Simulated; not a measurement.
# Cs2PdC2, r2SCAN: a self-consistent calculation at fixed positions

Program: an electronic-structure code (development build), plane waves with its own PAW datasets. The cell matches entry 1526416 of the Crystallography Open Database, at 1.018 times its volume per atom.

## Input

Lengths are in Å, energies in eV and positions fractional. Keys for the starting density, mixing and convergence are left out.

```yaml
crystal:
  lattice:
    - [5.65676878, 0.0, 0.0]
    - [-2.82838439, 4.89890501, 0.0]
    - [0.0, 0.0, 5.32884599]
  atoms:
    - { symbol: Cs, position: [0.3333, 0.6667, 0.2736] }
    - { symbol: Cs, position: [0.6667, 0.3333, 0.7264] }
    - { symbol: Pd, position: [0.0, 0.0, 0.0] }
    - { symbol: C, position: [0.0, 0.0, 0.3811] }
    - { symbol: C, position: [0.0, 0.0, 0.6189] }
kpoints:
  mp_grid: { grid: [4, 4, 4], shift: [0.0, 0.0, 0.0] }
magnetization:
  spin_polarized: false
scf:
  occupations: { method: fermi_dirac }
  lower_state_search: "off"
hamiltonian:
  pseudopotentials: { kind: paw }
  xc: r2scan
basis:
  ecutwfc: 500
```

## Result

- Free energy: -18861.1902 eV per cell, -3772.2380 eV per atom (its zero depends on the PAW datasets)
- Energy extrapolated to zero smearing: -18861.1902 eV per cell
- Valence electrons: 44
- k-points at the start of the run: 24
- Spin: not polarised

Electrons near each atom are the smooth valence density's integral over a sphere (radii in Å: Cs 1.40, Pd 1.40, C 1.06). The spheres may overlap, only waves up to 11 Å⁻¹ are summed, and the values aren't ionic charges.

| Atom | Electrons |
|---|---|
| Cs 1 | 6.69 |
| Cs 2 | 6.69 |
| Pd 3 | 17.53 |
| C 4 | 4.25 |
| C 5 | 4.25 |

Long-wave Fourier components of the smooth valence density, as its integral over the cell times exp(-iG·r), in electrons:

| h k l | d, Å | Re | Im |
|---|---|---|---|
| 0 0 1 | 5.329 | 8.78 | 0.00 |
| 1 -1 0 | 4.899 | 16.4 | 0.00 |
| 1 0 0 | 4.899 | 16.4 | 0.00 |
| 0 1 0 | 4.899 | 16.4 | 0.00 |
| 1 -1 1 | 3.607 | 16.8 | 0.00 |
| 1 -1 -1 | 3.607 | 2.72 | 0.00 |
| 0 1 1 | 3.607 | 16.8 | 0.00 |
| 0 1 -1 | 3.607 | 2.71 | 0.00 |
| 1 0 1 | 3.607 | 2.71 | 0.00 |
| 1 0 -1 | 3.607 | 16.8 | 0.00 |
| 1 -2 0 | 2.828 | 20.5 | 0.00 |
| 2 -1 0 | 2.828 | 20.5 | 0.00 |
| 1 1 0 | 2.828 | 20.5 | 0.00 |
| 0 0 2 | 2.664 | 6.65 | 0.00 |

This state isn't known to be the ground state.
